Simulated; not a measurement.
# Se2Cu2Ce2O2, LDA: a self-consistent calculation at fixed positions

Program: an electronic-structure code (development build), plane waves with its own PAW datasets. The cell is a known structure type with other elements put in, then strained and with its atoms displaced. It was generated, and needn't be a real material.

## Input

Lengths are in Å, energies in eV and positions fractional. Keys for the starting density, mixing and convergence are left out.

```yaml
crystal:
  lattice:
    - [3.880959, -0.003635, 0.006655]
    - [-0.003635, 3.79614, -0.01548]
    - [0.014162, -0.032941, 8.497424]
  atoms:
    - { symbol: Se, position: [0.28262, 0.258627, 0.664411] }
    - { symbol: Se, position: [0.715525, 0.758119, 0.338108] }
    - { symbol: Cu, position: [0.24254, 0.707308, 0.497701] }
    - { symbol: Cu, position: [0.722543, 0.239257, 0.50894] }
    - { symbol: Ce, position: [0.297664, 0.256123, 0.148675] }
    - { symbol: Ce, position: [0.766426, 0.748156, 0.843175] }
    - { symbol: O, position: [0.267624, 0.753036, 0.996627] }
    - { symbol: O, position: [0.751528, 0.245849, 0.003363] }
kpoints:
  mp_grid: { grid: [5, 5, 2], shift: [0.0, 0.5, 0.0] }
magnetization:
  spin_polarized: false
scf:
  occupations: { method: methfessel_paxton, width: 0.015 }
  lower_state_search: "off"
hamiltonian:
  pseudopotentials: { kind: paw }
  xc: lda
basis:
  ecutwfc: 420
```

## Result

- Free energy: -37793.1467 eV per cell, -4724.1433 eV per atom (its zero depends on the PAW datasets)
- Energy extrapolated to zero smearing: -37793.1466 eV per cell
- Valence electrons: 106
- k-points at the start of the run: 26
- Spin: not polarised

Electrons near each atom are the smooth valence density's integral over a sphere (radii in Å: Se 1.40, Cu 1.40, Ce 1.40, O 0.95). The spheres may overlap, only waves up to 11 Å⁻¹ are summed, and the values aren't ionic charges.

| Atom | Electrons |
|---|---|
| Se 1 | 15.54 |
| Se 2 | 15.39 |
| Cu 3 | 19.05 |
| Cu 4 | 19.09 |
| Ce 5 | 9.54 |
| Ce 6 | 9.47 |
| O 7 | 5.70 |
| O 8 | 5.71 |

Long-wave Fourier components of the smooth valence density, as the integral over the cell of the density times exp(-iG·r), in electrons:

| h k l | d, Å | Re | Im |
|---|---|---|---|
| 0 0 1 | 8.497 | -28.6 | 1.20 |
| 0 0 2 | 4.249 | 26.3 | -1.45 |
| 1 0 0 | 3.881 | -9.07 | 0.03 |
| 0 1 0 | 3.796 | -3.30 | -0.52 |
| 1 0 1 | 3.535 | 13.1 | 1.86 |
| 1 0 -1 | 3.526 | -6.43 | -1.84 |
| 0 1 -1 | 3.476 | -8.63 | 0.93 |
| 0 1 1 | 3.456 | 14.9 | -0.73 |
| 1 0 2 | 2.870 | -23.8 | 1.32 |
| 1 0 -2 | 2.861 | 23.7 | -2.15 |
| 0 1 -2 | 2.842 | 26.3 | -1.37 |
| 0 0 3 | 2.832 | -6.63 | 0.64 |
| 0 1 2 | 2.820 | -31.1 | 0.35 |
| 1 -1 0 | 2.716 | -8.37 | 1.87 |

This state isn't known to be the ground state. Spin polarisation was switched off, and a magnetic state may lie much lower.
